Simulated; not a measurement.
# MnPd2Sb, PBE: a self-consistent calculation at fixed positions

Program: an electronic-structure code (development build), plane waves with its own PAW datasets. The cell is disordered. It was generated, and needn't be a real material.

## Input

Lengths are in Å, energies in eV and positions fractional. Keys for the starting density, mixing and convergence are left out.

```yaml
crystal:
  lattice:
    - [3.67794, -1.16882, -0.782033]
    - [2.52011, 3.190347, -0.975824]
    - [0.407621, -0.392149, 4.729541]
  atoms:
    - { symbol: Mn, position: [0.544904, 0.438216, 0.735661] }
    - { symbol: Pd, position: [0.359414, 0.762265, 0.270337] }
    - { symbol: Pd, position: [0.895369, 0.776333, 0.610216] }
    - { symbol: Sb, position: [0.709879, 0.100383, 0.144892] }
kpoints:
  mp_grid: { grid: [5, 5, 4], shift: [0.0, 0.5, 0.5] }
magnetization:
  spin_polarized: false
scf:
  occupations: { method: fermi_dirac }
  lower_state_search: "off"
hamiltonian:
  pseudopotentials: { kind: paw }
  xc: pbe
basis:
  ecutwfc: 420
```

## Result

- Free energy: -24326.9076 eV per cell, -6081.7269 eV per atom (its zero depends on the PAW datasets)
- Energy extrapolated to zero smearing: -24326.7995 eV per cell
- Valence electrons: 66
- k-points at the start of the run: 50
- Spin: not polarised

Electrons near each atom are the smooth valence density's integral over a sphere (radii in Å: Mn 1.40, Pd 1.40, Sb 1.40). The spheres may overlap, only waves up to 11 Å⁻¹ are summed, and the values aren't ionic charges.

| Atom | Electrons |
|---|---|
| Mn 1 | 14.54 |
| Pd 2 | 17.73 |
| Pd 3 | 17.58 |
| Sb 4 | 13.44 |

Long-wave Fourier components of the smooth valence density, as the integral over the cell of the density times exp(-iG·r), in electrons:

| h k l | d, Å | Re | Im |
|---|---|---|---|
| 0 0 1 | 4.620 | -7.27 | -1.80 |
| 0 1 0 | 3.763 | 0.85 | 16.2 |
| 1 0 0 | 3.638 | -11.5 | 10.9 |
| 0 1 -1 | 3.306 | -0.29 | 1.71 |
| 1 1 0 | 3.303 | 17.6 | 12.4 |
| 1 1 -1 | 2.980 | 13.3 | 2.19 |
| 1 0 1 | 2.858 | -15.6 | 5.37 |
| 1 0 -1 | 2.858 | 2.92 | -4.10 |
| 0 1 1 | 2.641 | 6.93 | -25.2 |
| 1 1 1 | 2.466 | -4.10 | -4.61 |
| 0 0 2 | 2.310 | -17.2 | -14.8 |
| 1 -1 0 | 2.232 | 0.70 | -1.88 |
| 0 1 -2 | 2.203 | 3.91 | 2.27 |
| 1 -1 1 | 2.124 | 8.87 | 26.8 |

This state isn't known to be the ground state. Spin polarisation was switched off, and a magnetic state may lie much lower.
